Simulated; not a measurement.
# BaTiO3, PBE0: a self-consistent calculation at fixed positions

Program: an electronic-structure code (development build), plane waves with its own PAW datasets. The cell is strained, with displaced atoms. It was generated, and needn't be a real material.

## Input

Lengths are in Å, energies in eV and positions fractional. Keys for the starting density, mixing and convergence are left out.

```yaml
crystal:
  lattice:
    - [3.907646, -0.00547, -0.115868]
    - [0.005237, 3.843458, 0.016838]
    - [-0.105175, 0.027642, 4.213406]
  atoms:
    - { symbol: Ba, position: [0.997128, 0.0046, 0.00797] }
    - { symbol: Ti, position: [0.491509, 0.486097, 0.480602], spin: 1.0 }
    - { symbol: O, position: [0.515273, 0.515133, 0.026195] }
    - { symbol: O, position: [0.029731, 0.502199, 0.520235] }
    - { symbol: O, position: [0.507112, 0.011436, 0.522819] }
kpoints:
  mp_grid: { grid: [3, 3, 3], shift: [0, 0, 0] }
magnetization:
  spin_polarized: true
scf:
  occupations: { method: fermi_dirac }
hamiltonian:
  pseudopotentials: { kind: paw }
  xc: pbe0
basis:
  ecutwfc: 420
```

## Result

The hybrid ran on the mesh above. Its free energy and density were then corrected to a 5×5×4 mesh, by adding the change that a PBE run showed between the two meshes.

- Free energy: -10162.7193 eV per cell, -2032.5439 eV per atom (its zero depends on the PAW datasets)
- Valence electrons: 40
- k-points at the start of the run: 14
- Spin: collinear, with every site's spin moment under 0.01 μB

Electrons near each atom are the smooth valence density's integral over a sphere (radii in Å: Ba 1.40, Ti 1.40, O 0.95). The spheres may overlap, only waves up to 11 Å⁻¹ are summed, and the values aren't ionic charges.

| Atom | Electrons |
|---|---|
| Ba 1 | 7.45 |
| Ti 2 | 12.02 |
| O 3 | 5.74 |
| O 4 | 5.79 |
| O 5 | 5.80 |

Long-wave Fourier components of the smooth valence density, as its integral over the cell times exp(-iG·r), in electrons:

| h k l | d, Å | Re | Im |
|---|---|---|---|
| 0 0 1 | 4.208 | -8.43 | -0.82 |
| 1 0 0 | 3.904 | -8.55 | -0.62 |
| 0 1 0 | 3.843 | -8.43 | -0.71 |
| 1 0 -1 | 2.943 | 5.75 | 0.15 |
| 0 1 1 | 2.853 | 5.57 | 2.68 |
| 0 1 -1 | 2.823 | 5.40 | -0.30 |
| 1 0 1 | 2.787 | 5.51 | 2.77 |
| 1 1 0 | 2.739 | 5.15 | 1.48 |
| 1 -1 0 | 2.738 | 5.22 | 0.53 |
| 1 -1 -1 | 2.345 | 7.31 | 2.15 |
| 1 1 -1 | 2.329 | 7.25 | -0.32 |
| 1 1 1 | 2.264 | 6.52 | -4.91 |
| 1 -1 1 | 2.248 | 6.59 | -2.56 |
| 0 0 2 | 2.104 | 15.6 | -1.74 |

This state isn't known to be the ground state. A hybrid can settle in a wrong state on a partly filled d or f shell, so these values are doubtful.
